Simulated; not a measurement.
# Mg2Mn2Ge2, HSE06: a self-consistent calculation at fixed positions

Program: an electronic-structure code (development build), plane waves with its own PAW datasets. The cell is strained, with displaced atoms. It was generated, and needn't be a real material.

## Input

Lengths are in Å, energies in eV and positions fractional. Keys for the starting density, mixing and convergence are left out.

```yaml
crystal:
  lattice:
    - [3.998973, 0.059288, -0.110905]
    - [0.059288, 4.1365, 0.034433]
    - [-0.183302, 0.056911, 6.893326]
  atoms:
    - { symbol: Mg, position: [0.991834, 0.50446, 0.172295] }
    - { symbol: Mg, position: [0.497773, 0.997608, 0.845157] }
    - { symbol: Mn, position: [1.4e-05, 0.002547, 0.997015], spin: 4.5 }
    - { symbol: Mn, position: [0.506681, 0.491602, 0.998461], spin: -4.5 }
    - { symbol: Ge, position: [0.011909, 0.506302, 0.737734] }
    - { symbol: Ge, position: [0.495301, 0.005629, 0.258748] }
kpoints:
  mp_grid: { grid: [5, 4, 3], shift: [0, 0, 0] }
magnetization:
  spin_polarized: true
scf:
  occupations: { method: methfessel_paxton, width: 0.0688 }
hamiltonian:
  pseudopotentials: { kind: paw }
  xc: hse06
basis:
  ecutwfc: 420
```

## Result

- Free energy: -20231.2825 eV per cell, -3371.8804 eV per atom (its zero depends on the PAW datasets)
- Energy extrapolated to zero smearing: -20231.2825 eV per cell
- Valence electrons: 78
- k-points at the start of the run: 31
- Spin: collinear
- Total spin moment of the cell: about 0.0 μB

Electrons near each atom are the smooth valence density's integral over a sphere (radii in Å: Mg 1.40, Mn 1.40, Ge 1.40). The spheres may overlap, only waves up to 11 Å⁻¹ are summed, and the values aren't ionic charges. The spin moments are the program's own, from other spheres that don't overlap.

| Atom | Electrons | Spin moment, μB |
|---|---|---|
| Mg 1 | 9.46 | -0.01 |
| Mg 2 | 9.63 | 0.01 |
| Mn 3 | 14.74 | 3.38 |
| Mn 4 | 14.73 | -3.39 |
| Ge 5 | 12.87 | 0.01 |
| Ge 6 | 12.90 | -0.01 |

Long-wave Fourier components of the smooth valence density, as its integral over the cell times exp(-iG·r), in electrons:

| h k l | d, Å | Re | Im |
|---|---|---|---|
| 0 0 1 | 6.885 | 35.4 | -0.14 |
| 0 1 0 | 4.135 | 0.03 | -0.44 |
| 1 0 0 | 3.993 | -0.04 | -0.32 |
| 0 1 1 | 3.573 | 0.27 | -8.79 |
| 1 0 -1 | 3.539 | -1.85 | -7.64 |
| 0 1 -1 | 3.517 | 1.64 | 7.43 |
| 0 0 2 | 3.442 | -4.95 | 0.93 |
| 1 0 1 | 3.375 | -0.03 | 8.68 |
| 1 1 0 | 2.916 | -12.4 | 0.72 |
| 1 -1 0 | 2.830 | -12.4 | -1.61 |
| 1 1 -1 | 2.712 | 14.5 | -1.05 |
| 1 0 -2 | 2.681 | -1.54 | 15.3 |
| 0 1 2 | 2.669 | 1.42 | 13.6 |
| 1 -1 -1 | 2.666 | 14.7 | -1.64 |

This state isn't known to be the ground state.
